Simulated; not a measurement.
# AuCrS2, HSE06: a self-consistent calculation at fixed positions

Program: an electronic-structure code (development build), plane waves with its own PAW datasets. The cell matches entry 1510099 of the Crystallography Open Database, at 0.985 times its volume per atom.

## Input

Lengths are in Å, energies in eV and positions fractional. Keys for the starting density, mixing and convergence are left out.

```yaml
crystal:
  lattice:
    - [1.732413, 3.000626, 0.0]
    - [-1.732413, 3.000626, 0.0]
    - [-1.732413, 1.000205, 7.118428]
  atoms:
    - { symbol: Au, position: [0.8327, 0.3346, 0.4982] }
    - { symbol: Cr, position: [0.3333, 0.3334, 0.9999], spin: 3.0 }
    - { symbol: S, position: [0.9403, 0.1194, 0.821] }
    - { symbol: S, position: [0.7253, 0.5494, 0.176] }
kpoints:
  mp_grid: { grid: [6, 6, 3], shift: [0, 0, 0] }
magnetization:
  spin_polarized: true
scf:
  occupations: { method: fermi_dirac }
hamiltonian:
  pseudopotentials: { kind: paw }
  xc: hse06
basis:
  ecutwfc: 420
```

## Result

- Free energy: -18336.9614 eV per cell, -4584.2403 eV per atom (its zero depends on the PAW datasets)
- Energy extrapolated to zero smearing: -18336.9614 eV per cell
- Valence electrons: 45
- k-points at the start of the run: 34
- Spin: collinear
- Total spin moment of the cell: about 3.0 μB

Electrons near each atom are the smooth valence density's integral over a sphere (radii in Å: Au 1.40, Cr 1.40, S 1.32). The spheres may overlap, only waves up to 11 Å⁻¹ are summed, and the values aren't ionic charges. The spin moments are the program's own, from other spheres that don't overlap.

| Atom | Electrons | Spin moment, μB |
|---|---|---|
| Au 1 | 17.92 | -0.01 |
| Cr 2 | 13.56 | 2.77 |
| S 3 | 5.62 | -0.06 |
| S 4 | 5.63 | -0.06 |

Long-wave Fourier components of the smooth valence density, as its integral over the cell times exp(-iG·r), in electrons:

| h k l | d, Å | Re | Im |
|---|---|---|---|
| 0 0 1 | 7.118 | 0.07 | -0.14 |
| 0 0 2 | 3.559 | 19.6 | 0.24 |
| 0 1 1 | 2.971 | 3.13 | 5.51 |
| 1 0 0 | 2.971 | 3.12 | 5.52 |
| 1 1 0 | 2.971 | 3.12 | -5.52 |
| 0 1 0 | 2.889 | -10.8 | -18.5 |
| 1 0 -1 | 2.889 | -10.8 | -18.5 |
| 1 1 1 | 2.889 | -10.8 | 18.5 |
| 1 0 1 | 2.616 | -7.43 | -13.1 |
| 1 1 -1 | 2.616 | -7.43 | 13.1 |
| 0 1 2 | 2.616 | -7.44 | -13.1 |
| 0 1 -1 | 2.455 | -0.79 | -1.62 |
| 1 0 -2 | 2.455 | -0.79 | -1.61 |
| 1 1 2 | 2.455 | -0.79 | 1.61 |

This state isn't known to be the ground state. A hybrid can settle in a wrong state on a partly filled d or f shell, so these values are doubtful.
